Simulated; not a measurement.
# Pd2Yb2Bi2, PBE: a self-consistent calculation at fixed positions

Program: an electronic-structure code (development build), plane waves with its own PAW datasets. The cell is a known structure type with other elements put in, then strained and with its atoms displaced. It was generated, and needn't be a real material.

## Input

Lengths are in Å, energies in eV and positions fractional. Keys for the starting density, mixing and convergence are left out.

```yaml
crystal:
  lattice:
    - [4.870213, -0.094058, 0.071845]
    - [-2.516564, 4.030879, -0.133096]
    - [0.119739, -0.187009, 7.913266]
  atoms:
    - { symbol: Pd, position: [0.333477, 0.674412, 0.063172] }
    - { symbol: Pd, position: [0.664492, 0.330534, 0.546185] }
    - { symbol: Yb, position: [0.006627, 0.995223, 0.255268] }
    - { symbol: Yb, position: [0.98944, 0.988988, 0.745815] }
    - { symbol: Bi, position: [0.322514, 0.653155, 0.480131] }
    - { symbol: Bi, position: [0.67524, 0.361343, 0.973392] }
kpoints:
  mp_grid: { grid: [5, 5, 3], shift: [0.5, 0.0, 0.5] }
magnetization:
  spin_polarized: false
scf:
  occupations: { method: fermi_dirac }
  lower_state_search: "off"
hamiltonian:
  pseudopotentials: { kind: paw }
  xc: pbe
basis:
  ecutwfc: 420
```

## Result

- Free energy: -66333.0721 eV per cell, -11055.5120 eV per atom (its zero depends on the PAW datasets)
- Energy extrapolated to zero smearing: -66332.9136 eV per cell
- Valence electrons: 114
- k-points at the start of the run: 38
- Spin: not polarised

Electrons near each atom are the smooth valence density's integral over a sphere (radii in Å: Pd 1.40, Yb 1.40, Bi 1.40). The spheres may overlap, only waves up to 11 Å⁻¹ are summed, and the values aren't ionic charges.

| Atom | Electrons |
|---|---|
| Pd 1 | 17.24 |
| Pd 2 | 17.29 |
| Yb 3 | 21.96 |
| Yb 4 | 21.96 |
| Bi 5 | 12.98 |
| Bi 6 | 12.95 |

Long-wave Fourier components of the smooth valence density, as its integral over the cell times exp(-iG·r), in electrons:

| h k l | d, Å | Re | Im |
|---|---|---|---|
| 0 0 1 | 7.904 | -2.01 | -1.13 |
| 1 -1 0 | 4.224 | 14.2 | -2.26 |
| 1 0 0 | 4.081 | 14.4 | 0.32 |
| 0 1 0 | 3.978 | 12.1 | 2.63 |
| 0 0 2 | 3.952 | 3.18 | -11.5 |
| 1 -1 1 | 3.805 | 8.78 | 5.38 |
| 1 -1 -1 | 3.651 | -9.31 | 3.68 |
| 1 0 -1 | 3.627 | 11.4 | -5.22 |
| 1 0 1 | 3.626 | -13.0 | -4.41 |
| 0 1 -1 | 3.623 | -10.5 | 7.04 |
| 0 1 1 | 3.488 | 8.00 | 7.28 |
| 1 -1 2 | 2.960 | -46.0 | 5.42 |
| 0 1 -2 | 2.872 | -50.9 | -6.44 |
| 1 0 -2 | 2.840 | -44.6 | -4.74 |

This state isn't known to be the ground state.
